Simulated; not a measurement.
# Cu2F4H4, r2SCAN +U: a self-consistent calculation at fixed positions

Program: an electronic-structure code (development build), plane waves with its own PAW datasets. The cell is a known structure type with other elements put in, then strained and with its atoms displaced. It was generated, and needn't be a real material.

## Input

Lengths are in Å, energies in eV and positions fractional. Keys for the starting density, mixing and convergence are left out.

```yaml
crystal:
  lattice:
    - [2.966687, -0.027579, 0.00672]
    - [1.532907, -5.330652, -0.011543]
    - [-0.011986, -0.014791, -5.475282]
  atoms:
    - { symbol: Cu, position: [0.194678, 0.63456, 0.753477], spin: 1.0 }
    - { symbol: Cu, position: [0.8202, 0.37921, 0.25526], spin: 1.0 }
    - { symbol: F, position: [0.542353, 0.880812, 0.753146] }
    - { symbol: F, position: [0.43874, 0.132043, 0.25027] }
    - { symbol: F, position: [0.800013, 0.40805, 0.810759] }
    - { symbol: F, position: [0.216076, 0.591012, 0.289116] }
    - { symbol: H, position: [0.473307, 0.994566, 0.597052] }
    - { symbol: H, position: [0.506194, 0.003384, 0.086346] }
    - { symbol: H, position: [0.877673, 0.197286, 0.800579] }
    - { symbol: H, position: [0.081267, 0.798776, 0.308893] }
kpoints:
  mp_grid: { grid: [6, 4, 4], shift: [0.0, 0.5, 0.5] }
magnetization:
  spin_polarized: true
scf:
  occupations: { method: fermi_dirac }
  lower_state_search: "off"
hamiltonian:
  pseudopotentials: { kind: paw }
  xc: r2scan
  hubbard:
    projectors: all-electron-ortho-atomic
    sites: [{ species: Cu, l: d, u_eff: 2.99 }]
basis:
  ecutwfc: 500
```

## Result

- Free energy: -16555.2711 eV per cell, -1655.5271 eV per atom (its zero depends on the PAW datasets)
- Energy extrapolated to zero smearing: -16555.2526 eV per cell
- Valence electrons: 70
- k-points at the start of the run: 48
- Spin: collinear, with every site's spin moment under 0.01 μB

Electrons near each atom are the smooth valence density's integral over a sphere (radii in Å: Cu 1.40, F 0.96, H 0.66). The spheres may overlap, only waves up to 11 Å⁻¹ are summed, and the values aren't ionic charges.

| Atom | Electrons |
|---|---|
| Cu 1 | 18.99 |
| Cu 2 | 19.19 |
| F 3 | 6.85 |
| F 4 | 6.80 |
| F 5 | 6.82 |
| F 6 | 6.85 |
| H 7 | 0.81 |
| H 8 | 0.66 |
| H 9 | 0.68 |
| H 10 | 0.69 |

Long-wave Fourier components of the smooth valence density, as its integral over the cell times exp(-iG·r), in electrons:

| h k l | d, Å | Re | Im |
|---|---|---|---|
| 0 0 1 | 5.475 | 0.75 | -0.23 |
| 0 1 0 | 5.316 | -23.6 | 0.64 |
| 0 1 1 | 3.825 | -24.5 | -0.12 |
| 0 1 -1 | 3.804 | 23.7 | -3.29 |
| 1 1 0 | 2.871 | 5.10 | -1.31 |
| 1 0 0 | 2.844 | 3.73 | -1.18 |
| 0 0 2 | 2.738 | -46.9 | 7.47 |
| 0 2 0 | 2.658 | 3.32 | 0.10 |
| 1 1 -1 | 2.546 | 11.0 | -4.19 |
| 1 1 1 | 2.540 | -11.1 | -0.38 |
| 1 0 -1 | 2.530 | -12.4 | 3.45 |
| 1 0 1 | 2.518 | 12.5 | 1.42 |
| 0 1 2 | 2.439 | 18.7 | -6.92 |
| 0 1 -2 | 2.428 | 17.4 | 5.10 |

This state isn't known to be the ground state.
